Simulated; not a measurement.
# O6Au2Al2NiLi2, r2SCAN: a self-consistent calculation at fixed positions

Program: an electronic-structure code (development build), plane waves with its own PAW datasets. The cell is a stack of two films. It was generated, and needn't be a real material.

## Input

Lengths are in Å, energies in eV and positions fractional. Keys for the starting density, mixing and convergence are left out.

```yaml
crystal:
  lattice:
    - [3.331126, -0.054627, 0.036044]
    - [-0.681749, -2.782459, -0.004279]
    - [0.173129, -0.021526, 15.899997]
  atoms:
    - { symbol: O, position: [0.682185, 0.82028, 0.485503] }
    - { symbol: O, position: [0.207129, 0.169889, 0.152389] }
    - { symbol: O, position: [0.612788, 0.791112, 0.046087] }
    - { symbol: O, position: [0.242959, 0.051888, 0.388025] }
    - { symbol: Au, position: [0.570951, 0.851962, 0.587192] }
    - { symbol: Au, position: [0.223466, 0.101229, 0.25336] }
    - { symbol: Al, position: [0.921115, 0.557512, 0.417597] }
    - { symbol: Al, position: [0.910314, 0.525294, 0.103572] }
    - { symbol: Ni, position: [0.117632, 0.99771, 0.695262] }
    - { symbol: Li, position: [0.5367, 0.420094, 0.843917] }
    - { symbol: Li, position: [0.97433, 0.963293, 0.895775] }
    - { symbol: O, position: [0.974001, 0.415284, 0.795479] }
    - { symbol: O, position: [0.571121, 0.917985, 0.945446] }
kpoints:
  mp_grid: { grid: [6, 6, 2], shift: [0.0, 0.0, 0.0] }
magnetization:
  spin_polarized: false
scf:
  occupations: { method: fermi_dirac }
  lower_state_search: "off"
hamiltonian:
  pseudopotentials: { kind: paw }
  xc: r2scan
basis:
  ecutwfc: 500
```

## Result

- Free energy: -37066.0393 eV per cell, -2851.2338 eV per atom (its zero depends on the PAW datasets)
- Energy extrapolated to zero smearing: -37065.9425 eV per cell
- Valence electrons: 104
- k-points at the start of the run: 40
- Spin: not polarised

Electrons near each atom are the smooth valence density's integral over a sphere (radii in Å: O 0.95, Au 1.40, Al 1.40, Ni 1.38, Li 1.40). The spheres may overlap, only waves up to 11 Å⁻¹ are summed, and the values aren't ionic charges.

| Atom | Electrons |
|---|---|
| O 1 | 6.21 |
| O 2 | 6.23 |
| O 3 | 5.74 |
| O 4 | 5.86 |
| Au 5 | 18.82 |
| Au 6 | 18.94 |
| Al 7 | 4.24 |
| Al 8 | 3.51 |
| Ni 9 | 17.44 |
| Li 10 | 4.24 |
| Li 11 | 4.76 |
| O 12 | 5.65 |
| O 13 | 5.61 |

Long-wave Fourier components of the smooth valence density, as its integral over the cell times exp(-iG·r), in electrons:

| h k l | d, Å | Re | Im |
|---|---|---|---|
| 0 0 1 | 15.897 | -12.6 | 5.78 |
| 0 0 2 | 7.949 | -12.2 | -15.9 |
| 0 0 3 | 5.299 | 6.65 | 12.6 |
| 0 0 4 | 3.974 | 5.17 | 4.43 |
| 1 0 0 | 3.248 | -1.37 | -14.1 |
| 1 0 1 | 3.196 | -10.4 | 5.20 |
| 0 0 5 | 3.179 | -0.47 | -7.31 |
| 1 0 -1 | 3.169 | 15.9 | -2.85 |
| 1 0 2 | 3.030 | -27.0 | 32.9 |
| 1 0 -2 | 2.984 | -22.9 | 25.2 |
| 1 0 3 | 2.796 | 0.81 | -24.0 |
| 0 1 0 | 2.793 | 37.1 | 4.97 |
| 0 1 1 | 2.752 | -21.4 | -7.51 |
| 0 1 -1 | 2.750 | 1.56 | -7.09 |

This state isn't known to be the ground state.
